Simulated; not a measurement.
# F6CdPtSn2S2Ni3, r2SCAN: a self-consistent calculation at fixed positions

Program: an electronic-structure code (development build), plane waves with its own PAW datasets. The cell is a stack of two films. It was generated, and needn't be a real material.

## Input

Lengths are in Å, energies in eV and positions fractional. Keys for the starting density, mixing and convergence are left out.

```yaml
crystal:
  lattice:
    - [5.354172, -0.068423, -0.002576]
    - [2.591563, 4.426942, 0.077847]
    - [-0.004639, 0.163987, 9.51335]
  atoms:
    - { symbol: F, position: [0.881308, 0.605474, 0.072213] }
    - { symbol: F, position: [0.585117, 0.271198, 0.072703] }
    - { symbol: F, position: [0.220517, 0.95504, 0.07126] }
    - { symbol: F, position: [0.906221, 0.976212, 0.276028] }
    - { symbol: F, position: [0.19446, 0.303726, 0.275615] }
    - { symbol: F, position: [0.56841, 0.599852, 0.27628] }
    - { symbol: Cd, position: [0.225548, 0.594596, 0.412042] }
    - { symbol: Pt, position: [0.898055, 0.274994, 0.177149] }
    - { symbol: Sn, position: [0.071926, 0.2052, 0.683502] }
    - { symbol: S, position: [0.720242, 0.830575, 0.543019] }
    - { symbol: S, position: [0.452684, 0.604883, 0.827045] }
    - { symbol: Ni, position: [0.240594, 0.38981, 0.936778], spin: 2.0 }
    - { symbol: Ni, position: [0.580241, 0.220785, 0.687498], spin: 2.0 }
    - { symbol: Ni, position: [0.06712, 0.723973, 0.693784], spin: 2.0 }
    - { symbol: Sn, position: [0.744236, 0.897769, 0.941432] }
kpoints:
  mp_grid: { grid: [4, 4, 2], shift: [0.5, 0.5, 0.0] }
magnetization:
  spin_polarized: true
scf:
  occupations: { method: fermi_dirac, width: 0.0129 }
hamiltonian:
  pseudopotentials: { kind: paw }
  xc: r2scan
basis:
  ecutwfc: 500
```

## Result

- Free energy: -57082.1053 eV per cell, -3805.4737 eV per atom (its zero depends on the PAW datasets)
- Energy extrapolated to zero smearing: -57082.1042 eV per cell
- Valence electrons: 174
- k-points at the start of the run: 16
- Spin: collinear
- Total spin moment of the cell: about 0.1 μB

Electrons near each atom are the smooth valence density's integral over a sphere (radii in Å: F 0.96, Cd 1.40, Pt 1.40, Sn 1.40, S 1.32, Ni 1.38). The spheres may overlap, only waves up to 11 Å⁻¹ are summed, and the values aren't ionic charges. The spin moments are the program's own, from other spheres that don't overlap.

| Atom | Electrons | Spin moment, μB |
|---|---|---|
| F 1 | 6.98 | 0.00 |
| F 2 | 6.82 | -0.01 |
| F 3 | 6.71 | -0.04 |
| F 4 | 6.89 | 0.00 |
| F 5 | 6.81 | -0.04 |
| F 6 | 6.73 | -0.04 |
| Cd 7 | 18.65 | 0.00 |
| Pt 8 | 18.05 | -0.25 |
| Sn 9 | 12.22 | 0.00 |
| S 10 | 5.36 | 0.00 |
| S 11 | 5.54 | 0.06 |
| Ni 12 | 17.70 | 0.56 |
| Ni 13 | 17.83 | 0.04 |
| Ni 14 | 18.04 | 0.05 |
| Sn 15 | 12.76 | 0.00 |

Long-wave Fourier components of the smooth valence density, as its integral over the cell times exp(-iG·r), in electrons:

| h k l | d, Å | Re | Im |
|---|---|---|---|
| 0 0 1 | 9.509 | 13.7 | 7.84 |
| 0 0 2 | 4.755 | -18.0 | -14.9 |
| 1 0 0 | 4.655 | 21.6 | -12.2 |
| 1 1 0 | 4.525 | 5.24 | 39.2 |
| 0 1 0 | 4.458 | -18.0 | -14.0 |
| 1 0 -1 | 4.211 | -6.36 | 16.7 |
| 1 0 1 | 4.151 | 3.83 | 3.20 |
| 1 1 1 | 4.114 | -45.0 | -17.4 |
| 0 1 1 | 4.091 | 1.33 | -6.34 |
| 1 1 -1 | 4.058 | 13.9 | -0.99 |
| 0 1 -1 | 3.983 | 4.06 | -23.0 |
| 1 0 -2 | 3.357 | -34.5 | 4.10 |
| 0 1 2 | 3.310 | -25.3 | -2.42 |
| 1 1 2 | 3.307 | -39.9 | 1.78 |

This state isn't known to be the ground state.
